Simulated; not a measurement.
# Br8Na2Au2, PBE: a self-consistent calculation at fixed positions

Program: an electronic-structure code (development build), plane waves with its own PAW datasets. The cell is a known structure type with other elements put in, then strained and with its atoms displaced. It was generated, and needn't be a real material.

## Input

Lengths are in Å, energies in eV and positions fractional. Keys for the starting density, mixing and convergence are left out.

```yaml
crystal:
  lattice:
    - [-0.018405, 6.978556, -0.010922]
    - [7.132604, -0.018405, 0.017992]
    - [3.540367, 3.490233, -6.558061]
  atoms:
    - { symbol: Br, position: [0.849475, 0.279224, 0.749693] }
    - { symbol: Br, position: [0.308943, 0.4444, 0.711947] }
    - { symbol: Br, position: [0.474451, 0.964126, 0.727248] }
    - { symbol: Br, position: [0.968389, 0.782743, 0.736994] }
    - { symbol: Br, position: [0.640648, 0.520957, 0.299731] }
    - { symbol: Br, position: [0.171475, 0.654016, 0.313673] }
    - { symbol: Br, position: [0.068592, 0.230372, 0.240662] }
    - { symbol: Br, position: [0.543578, 0.093224, 0.219811] }
    - { symbol: Na, position: [0.26716, 0.245953, 0.473373] }
    - { symbol: Na, position: [0.681365, 0.753206, 0.522627] }
    - { symbol: Au, position: [0.495029, 0.992414, 0.975091] }
    - { symbol: Au, position: [0.994298, 0.519973, 0.984054] }
kpoints:
  mp_grid: { grid: [3, 3, 3], shift: [0.5, 0.5, 0.0] }
magnetization:
  spin_polarized: false
scf:
  occupations: { method: methfessel_paxton, width: 0.0128 }
  lower_state_search: "off"
hamiltonian:
  pseudopotentials: { kind: paw }
  xc: pbe
basis:
  ecutwfc: 420
```

## Result

- Free energy: -51541.4412 eV per cell, -4295.1201 eV per atom (its zero depends on the PAW datasets)
- Energy extrapolated to zero smearing: -51541.4412 eV per cell
- Valence electrons: 112
- k-points at the start of the run: 14
- Spin: not polarised

Electrons near each atom are the smooth valence density's integral over a sphere (radii in Å: Br 1.40, Na 1.40, Au 1.40). The spheres may overlap, only waves up to 11 Å⁻¹ are summed, and the values aren't ionic charges.

| Atom | Electrons |
|---|---|
| Br 1 | 6.02 |
| Br 2 | 6.01 |
| Br 3 | 6.38 |
| Br 4 | 6.39 |
| Br 5 | 6.00 |
| Br 6 | 5.98 |
| Br 7 | 6.10 |
| Br 8 | 6.08 |
| Na 9 | 8.35 |
| Na 10 | 8.23 |
| Au 11 | 17.92 |
| Au 12 | 17.95 |

Long-wave Fourier components of the smooth valence density, as the integral over the cell of the density times exp(-iG·r), in electrons:

| h k l | d, Å | Re | Im |
|---|---|---|---|
| 0 0 1 | 6.561 | 12.1 | 4.60 |
| 0 1 0 | 6.280 | -2.62 | -1.20 |
| 0 1 1 | 6.253 | -1.94 | 4.07 |
| 1 0 1 | 6.169 | 1.07 | 3.98 |
| 1 0 0 | 6.154 | -4.19 | -2.58 |
| 1 -1 0 | 5.001 | -24.2 | 1.61 |
| 1 1 1 | 4.975 | -22.8 | -3.28 |
| 1 -1 1 | 3.989 | -43.0 | -8.87 |
| 1 1 0 | 3.967 | -42.6 | 0.97 |
| 1 -1 -1 | 3.966 | -39.7 | 0.78 |
| 1 1 2 | 3.962 | -37.5 | -6.86 |
| 0 1 -1 | 3.737 | 7.33 | -3.06 |
| 0 1 2 | 3.720 | 0.84 | 2.81 |
| 1 0 2 | 3.712 | -0.24 | 1.19 |

This state isn't known to be the ground state.
